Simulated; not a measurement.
# O8K6Tl2, a composed functional: a self-consistent calculation at fixed positions

Program: an electronic-structure code (development build), plane waves with its own PAW datasets. The cell is a known structure type with other elements put in, at an estimated volume. It was generated, and needn't be a real material.

## Input

Lengths are in Å, energies in eV and positions fractional. Keys for the starting density, mixing and convergence are left out.

```yaml
crystal:
  lattice:
    - [6.348429, 0.0, 0.0]
    - [-1.729892, 6.252617, 0.0]
    - [-0.848231, -1.821243, 7.252131]
  atoms:
    - { symbol: O, position: [0.0162, 0.1015, 0.2333] }
    - { symbol: O, position: [0.9838, 0.8985, 0.7667] }
    - { symbol: K, position: [0.1629, 0.768, 0.1675] }
    - { symbol: K, position: [0.8371, 0.232, 0.8325] }
    - { symbol: O, position: [0.1826, 0.5563, 0.4253] }
    - { symbol: O, position: [0.8174, 0.4437, 0.5747] }
    - { symbol: O, position: [0.7628, 0.4766, 0.147] }
    - { symbol: O, position: [0.2372, 0.5234, 0.853] }
    - { symbol: Tl, position: [0.83999, 0.29928, 0.31531] }
    - { symbol: Tl, position: [0.16001, 0.70072, 0.68469] }
    - { symbol: K, position: [0.3489, 0.2271, 0.5393] }
    - { symbol: K, position: [0.6511, 0.7729, 0.4607] }
    - { symbol: O, position: [0.5508, 0.0606, 0.2698] }
    - { symbol: O, position: [0.4492, 0.9394, 0.7302] }
    - { symbol: K, position: [0.3304, 0.226, 0.0241] }
    - { symbol: K, position: [0.6696, 0.774, 0.9759] }
kpoints:
  mp_grid: { grid: [3, 3, 3], shift: [0.0, 0.0, 0.5] }
magnetization:
  spin_polarized: false
scf:
  occupations: { method: gaussian, width: 0.0557 }
  lower_state_search: "off"
hamiltonian:
  pseudopotentials: { kind: paw }
  xc: { exchange: { rpw86: 0.53, pbe: 0.47 }, correlation: pbe }
basis:
  ecutwfc: 420
```

## Result

- Free energy: -36814.3587 eV per cell, -2300.8974 eV per atom (its zero depends on the PAW datasets)
- Energy extrapolated to zero smearing: -36814.3365 eV per cell
- Valence electrons: 128
- k-points at the start of the run: 14
- Spin: not polarised

Electrons near each atom are the smooth valence density's integral over a sphere (radii in Å: O 0.95, K 1.40, Tl 1.40). The spheres may overlap, only waves up to 11 Å⁻¹ are summed, and the values aren't ionic charges.

| Atom | Electrons |
|---|---|
| O 1 | 5.57 |
| O 2 | 5.57 |
| K 3 | 7.92 |
| K 4 | 7.92 |
| O 5 | 5.56 |
| O 6 | 5.56 |
| O 7 | 5.59 |
| O 8 | 5.59 |
| Tl 9 | 11.93 |
| Tl 10 | 11.93 |
| K 11 | 7.87 |
| K 12 | 7.87 |
| O 13 | 5.56 |
| O 14 | 5.56 |
| K 15 | 7.89 |
| K 16 | 7.89 |

Long-wave Fourier components of the smooth valence density, as its integral over the cell times exp(-iG·r), in electrons:

| h k l | d, Å | Re | Im |
|---|---|---|---|
| 0 0 1 | 7.252 | -4.39 | 0.00 |
| 0 1 0 | 6.064 | -2.62 | 0.00 |
| 1 0 0 | 6.022 | 9.41 | 0.00 |
| 0 1 -1 | 5.335 | 20.2 | 0.00 |
| 1 -1 0 | 5.099 | -20.9 | 0.00 |
| 1 0 -1 | 5.097 | -13.1 | 0.00 |
| 1 -1 1 | 4.283 | 8.60 | 0.00 |
| 1 0 1 | 4.276 | 11.3 | 0.00 |
| 0 1 1 | 4.178 | -7.94 | 0.00 |
| 1 -1 -1 | 4.067 | 12.2 | 0.00 |
| 1 1 -1 | 3.756 | 15.1 | 0.00 |
| 1 1 0 | 3.751 | -0.92 | 0.00 |
| 0 0 2 | 3.626 | -11.9 | 0.00 |
| 0 1 -2 | 3.512 | -21.4 | 0.00 |

This state isn't known to be the ground state.
